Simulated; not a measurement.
# Fe2F4SrRh, PBE +U: a self-consistent calculation at fixed positions

Program: an electronic-structure code (development build), plane waves with its own PAW datasets. The cell is a stack of two films. It was generated, and needn't be a real material.

## Input

Lengths are in Å, energies in eV and positions fractional. Keys for the starting density, mixing and convergence are left out.

```yaml
crystal:
  lattice:
    - [4.153944, -0.056894, -0.029535]
    - [-0.047426, 3.416051, 0.055605]
    - [-0.060387, 0.136386, 8.524731]
  atoms:
    - { symbol: Fe, position: [0.530691, 0.663088, 0.532274] }
    - { symbol: Fe, position: [0.018343, 0.163624, 0.236785] }
    - { symbol: F, position: [0.821059, 0.675727, 0.115335] }
    - { symbol: F, position: [0.326646, 0.161397, 0.052934] }
    - { symbol: F, position: [0.220851, 0.662423, 0.354592] }
    - { symbol: F, position: [0.73193, 0.174127, 0.413044] }
    - { symbol: Sr, position: [0.860083, 0.760451, 0.895137] }
    - { symbol: Rh, position: [0.366948, 0.252037, 0.699183] }
kpoints:
  mp_grid: { grid: [4, 5, 2], shift: [0.0, 0.5, 0.5] }
magnetization:
  spin_polarized: true
scf:
  occupations: { method: fermi_dirac, width: 0.0783 }
hamiltonian:
  pseudopotentials: { kind: paw }
  xc: pbe
  hubbard:
    projectors: all-electron-ortho-atomic
    sites:
      - { species: Fe, l: d, u_eff: 6.01 }
      - { species: Rh, l: d, u_eff: 1.98 }
basis:
  ecutwfc: 420
```

## Result

- Free energy: -22136.2852 eV per cell, -2767.0356 eV per atom (its zero depends on the PAW datasets)
- Energy extrapolated to zero smearing: -22136.2740 eV per cell
- Valence electrons: 87
- k-points at the start of the run: 20
- Spin: collinear
- Total spin moment of the cell: about 0.5 μB

Electrons near each atom are the smooth valence density's integral over a sphere (radii in Å: Fe 1.40, F 0.96, Sr 1.40, Rh 1.40). The spheres may overlap, only waves up to 11 Å⁻¹ are summed, and the values aren't ionic charges. The spin moments are the program's own, from other spheres that don't overlap.

| Atom | Electrons | Spin moment, μB |
|---|---|---|
| Fe 1 | 15.74 | 3.30 |
| Fe 2 | 15.32 | -3.37 |
| F 3 | 6.84 | -0.03 |
| F 4 | 6.69 | -0.02 |
| F 5 | 6.75 | 0.00 |
| F 6 | 6.75 | -0.01 |
| Sr 7 | 8.45 | 0.00 |
| Rh 8 | 16.49 | 0.45 |

Long-wave Fourier components of the smooth valence density, as its integral over the cell times exp(-iG·r), in electrons:

| h k l | d, Å | Re | Im |
|---|---|---|---|
| 0 0 1 | 8.521 | -10.1 | -7.03 |
| 0 0 2 | 4.260 | -3.17 | -7.78 |
| 1 0 0 | 4.152 | -4.69 | -3.90 |
| 1 0 -1 | 3.753 | 13.4 | 23.6 |
| 1 0 1 | 3.713 | 22.2 | -20.4 |
| 0 1 0 | 3.414 | 0.21 | -6.54 |
| 0 1 1 | 3.204 | 6.04 | -7.85 |
| 0 1 -1 | 3.135 | 8.39 | 3.03 |
| 1 0 -2 | 2.994 | -11.5 | 1.63 |
| 1 0 2 | 2.954 | -22.0 | 20.3 |
| 0 0 3 | 2.840 | 0.24 | -1.39 |
| 0 1 2 | 2.707 | -12.6 | 21.8 |
| 1 -1 0 | 2.673 | 20.3 | 2.52 |
| 0 1 -2 | 2.623 | -0.73 | 17.8 |

This state isn't known to be the ground state.
